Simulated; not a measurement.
# Bi2O2Cl2, PBE: a self-consistent calculation at fixed positions

Program: an electronic-structure code (development build), plane waves with its own PAW datasets. The cell is disordered. It was generated, and needn't be a real material.

## Input

Lengths are in Å, energies in eV and positions fractional. Keys for the starting density, mixing and convergence are left out.

```yaml
crystal:
  lattice:
    - [6.473634, 0.850879, 0.899707]
    - [-0.88497, 4.154575, 0.223103]
    - [0.428995, 0.343658, 4.295062]
  atoms:
    - { symbol: Bi, position: [0.129221, 0.950255, 0.447431] }
    - { symbol: Bi, position: [0.908981, 0.463105, 0.076469] }
    - { symbol: O, position: [0.705135, 0.82132, 0.74322] }
    - { symbol: O, position: [0.306502, 0.448374, 0.637434] }
    - { symbol: Cl, position: [0.581999, 0.945322, 0.293756] }
    - { symbol: Cl, position: [0.441422, 0.45749, 0.083225] }
kpoints:
  mp_grid: { grid: [3, 4, 4], shift: [0.0, 0.5, 0.5] }
magnetization:
  spin_polarized: false
scf:
  occupations: { method: fermi_dirac }
  lower_state_search: "off"
hamiltonian:
  pseudopotentials: { kind: paw }
  xc: pbe
basis:
  ecutwfc: 420
```

## Result

- Free energy: -28078.7242 eV per cell, -4679.7874 eV per atom (its zero depends on the PAW datasets)
- Energy extrapolated to zero smearing: -28078.6367 eV per cell
- Valence electrons: 56
- k-points at the start of the run: 24
- Spin: not polarised

Electrons near each atom are the smooth valence density's integral over a sphere (radii in Å: Bi 1.40, O 0.95, Cl 1.28). The spheres may overlap, only waves up to 11 Å⁻¹ are summed, and the values aren't ionic charges.

| Atom | Electrons |
|---|---|
| Bi 1 | 12.62 |
| Bi 2 | 12.62 |
| O 3 | 5.34 |
| O 4 | 5.36 |
| Cl 5 | 6.14 |
| Cl 6 | 6.11 |

Long-wave Fourier components of the smooth valence density, as its integral over the cell times exp(-iG·r), in electrons:

| h k l | d, Å | Re | Im |
|---|---|---|---|
| 1 0 0 | 6.361 | 4.91 | -1.39 |
| 0 1 0 | 4.207 | -2.93 | 4.16 |
| 0 0 1 | 4.165 | -1.31 | -6.01 |
| 1 0 1 | 3.975 | -0.23 | 9.61 |
| 1 -1 0 | 3.684 | 3.42 | -0.81 |
| 1 1 0 | 3.356 | -3.62 | -1.81 |
| 2 0 0 | 3.180 | 0.38 | -0.91 |
| 0 1 1 | 3.174 | -18.2 | -6.25 |
| 1 0 -1 | 3.139 | -0.28 | 13.2 |
| 1 1 1 | 2.982 | -14.1 | -4.76 |
| 2 0 1 | 2.907 | 6.35 | 3.88 |
| 1 -1 1 | 2.805 | -13.7 | 9.12 |
| 0 1 -1 | 2.784 | -11.3 | -2.38 |
| 1 -1 -1 | 2.716 | -1.58 | -6.05 |

This state isn't known to be the ground state.
